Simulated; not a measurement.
# PbVO3, B3LYP: a self-consistent calculation at fixed positions

Program: an electronic-structure code (development build), plane waves with its own PAW datasets. The cell is a known structure type with other elements put in, at an estimated volume. It was generated, and needn't be a real material.

## Input

Lengths are in Å, energies in eV and positions fractional. Keys for the starting density, mixing and convergence are left out.

```yaml
crystal:
  lattice:
    - [3.959825, 0.0, 0.0]
    - [0.0, 3.959825, 0.0]
    - [0.0, 0.0, 4.056825]
  atoms:
    - { symbol: Pb, position: [0.0, 0.0, 0.0] }
    - { symbol: V, position: [0.5, 0.5, 0.525], spin: 2.0 }
    - { symbol: O, position: [0.5, 0.5, 0.072] }
    - { symbol: O, position: [0.5, 0.0, 0.572] }
    - { symbol: O, position: [0.0, 0.5, 0.572] }
kpoints:
  mp_grid: { grid: [5, 5, 5], shift: [0, 0, 0] }
magnetization:
  spin_polarized: true
scf:
  occupations: { method: fermi_dirac }
hamiltonian:
  pseudopotentials: { kind: paw }
  xc: b3lyp
basis:
  ecutwfc: 420
```

## Result

- Free energy: -16548.9088 eV per cell, -3309.7818 eV per atom (its zero depends on the PAW datasets)
- Energy extrapolated to zero smearing: -16548.9020 eV per cell
- Valence electrons: 45
- k-points at the start of the run: 18
- Spin: collinear
- Total spin moment of the cell: about 1.0 μB

Electrons near each atom are the smooth valence density's integral over a sphere (radii in Å: Pb 1.40, V 1.40, O 0.95). The spheres may overlap, only waves up to 11 Å⁻¹ are summed, and the values aren't ionic charges. The spin moments are the program's own, from other spheres that don't overlap.

| Atom | Electrons | Spin moment, μB |
|---|---|---|
| Pb 1 | 11.75 | -0.01 |
| V 2 | 12.88 | 0.87 |
| O 3 | 5.69 | -0.06 |
| O 4 | 5.70 | -0.06 |
| O 5 | 5.70 | -0.06 |

Long-wave Fourier components of the smooth valence density, as its integral over the cell times exp(-iG·r), in electrons:

| h k l | d, Å | Re | Im |
|---|---|---|---|
| 0 0 1 | 4.057 | -4.79 | 3.74 |
| 0 1 0 | 3.960 | -5.39 | 0.00 |
| 1 0 0 | 3.960 | -5.39 | 0.00 |
| 0 1 1 | 2.834 | 10.8 | 0.69 |
| 0 1 -1 | 2.834 | 10.8 | -0.69 |
| 1 0 1 | 2.834 | 10.8 | 0.69 |
| 1 0 -1 | 2.834 | 10.8 | -0.69 |
| 1 1 0 | 2.800 | 10.3 | 0.00 |
| 1 -1 0 | 2.800 | 10.3 | 0.00 |
| 1 1 1 | 2.304 | 8.72 | -3.78 |
| 1 1 -1 | 2.304 | 8.72 | 3.78 |
| 1 -1 1 | 2.304 | 8.72 | -3.78 |
| 1 -1 -1 | 2.304 | 8.72 | 3.78 |
| 0 0 2 | 2.028 | 15.6 | -9.10 |

This state isn't known to be the ground state. A hybrid can settle in a wrong state on a partly filled d or f shell, so these values are doubtful.
